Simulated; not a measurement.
# Cs2F10C4, LDA: a self-consistent calculation at fixed positions

Program: an electronic-structure code (development build), plane waves with its own PAW datasets. The cell is a known structure type with other elements put in, at an estimated volume. It was generated, and needn't be a real material.

## Input

Lengths are in Å, energies in eV and positions fractional. Keys for the starting density, mixing and convergence are left out.

```yaml
crystal:
  lattice:
    - [4.349803, 5.787854, 0.0]
    - [4.349803, -5.787854, 0.0]
    - [3.695178, 0.0, -6.321007]
  atoms:
    - { symbol: Cs, position: [0.11087, 0.88913, 0.75] }
    - { symbol: Cs, position: [0.88913, 0.11087, 0.25] }
    - { symbol: F, position: [0.8089, 0.1911, 0.75] }
    - { symbol: F, position: [0.1911, 0.8089, 0.25] }
    - { symbol: C, position: [0.7059, 0.2941, 0.75] }
    - { symbol: C, position: [0.2941, 0.7059, 0.25] }
    - { symbol: C, position: [0.5764, 0.4236, 0.75] }
    - { symbol: C, position: [0.4236, 0.5764, 0.25] }
    - { symbol: F, position: [0.3606, 0.3408, 0.8008] }
    - { symbol: F, position: [0.6592, 0.6394, 0.6992] }
    - { symbol: F, position: [0.6394, 0.6592, 0.1992] }
    - { symbol: F, position: [0.3408, 0.3606, 0.3008] }
    - { symbol: F, position: [0.3082, 0.5156, 0.7798] }
    - { symbol: F, position: [0.4844, 0.6918, 0.7202] }
    - { symbol: F, position: [0.6918, 0.4844, 0.2202] }
    - { symbol: F, position: [0.5156, 0.3082, 0.2798] }
kpoints:
  mp_grid: { grid: [3, 3, 3], shift: [0.5, 0.5, 0.0] }
magnetization:
  spin_polarized: false
scf:
  occupations: { method: fermi_dirac }
  lower_state_search: "off"
hamiltonian:
  pseudopotentials: { kind: paw }
  xc: lda
basis:
  ecutwfc: 420
```

## Result

- Free energy: -19866.2367 eV per cell, -1241.6398 eV per atom (its zero depends on the PAW datasets)
- Energy extrapolated to zero smearing: -19866.2165 eV per cell
- Valence electrons: 104
- k-points at the start of the run: 10
- Spin: not polarised

Electrons near each atom are the smooth valence density's integral over a sphere (radii in Å: Cs 1.40, F 0.96, C 1.06). The spheres may overlap, only waves up to 11 Å⁻¹ are summed, and the values aren't ionic charges.

| Atom | Electrons |
|---|---|
| Cs 1 | 6.65 |
| Cs 2 | 6.65 |
| F 3 | 6.99 |
| F 4 | 6.99 |
| C 5 | 5.04 |
| C 6 | 5.04 |
| C 7 | 4.69 |
| C 8 | 4.69 |
| F 9 | 7.06 |
| F 10 | 7.06 |
| F 11 | 7.06 |
| F 12 | 7.06 |
| F 13 | 7.17 |
| F 14 | 7.17 |
| F 15 | 7.17 |
| F 16 | 7.17 |

Long-wave Fourier components of the smooth valence density, as its integral over the cell times exp(-iG·r), in electrons:

| h k l | d, Å | Re | Im |
|---|---|---|---|
| 0 1 0 | 6.301 | -26.5 | 0.00 |
| 1 0 0 | 6.301 | -26.5 | 0.00 |
| 0 1 1 | 5.877 | 0.09 | 0.00 |
| 1 0 1 | 5.877 | -0.09 | 0.00 |
| 1 -1 0 | 5.788 | 23.0 | 0.00 |
| 1 -1 -1 | 4.269 | 10.6 | 0.00 |
| 1 -1 1 | 4.269 | -10.6 | 0.00 |
| 1 1 0 | 3.755 | 33.8 | 0.00 |
| 1 0 -1 | 3.740 | 2.92 | 0.00 |
| 0 1 -1 | 3.740 | -2.92 | 0.00 |
| 0 1 2 | 3.476 | 35.1 | 0.00 |
| 1 0 2 | 3.476 | 35.1 | 0.00 |
| 0 2 1 | 3.465 | 6.42 | 0.00 |
| 2 0 1 | 3.465 | -6.42 | 0.00 |

This state isn't known to be the ground state.
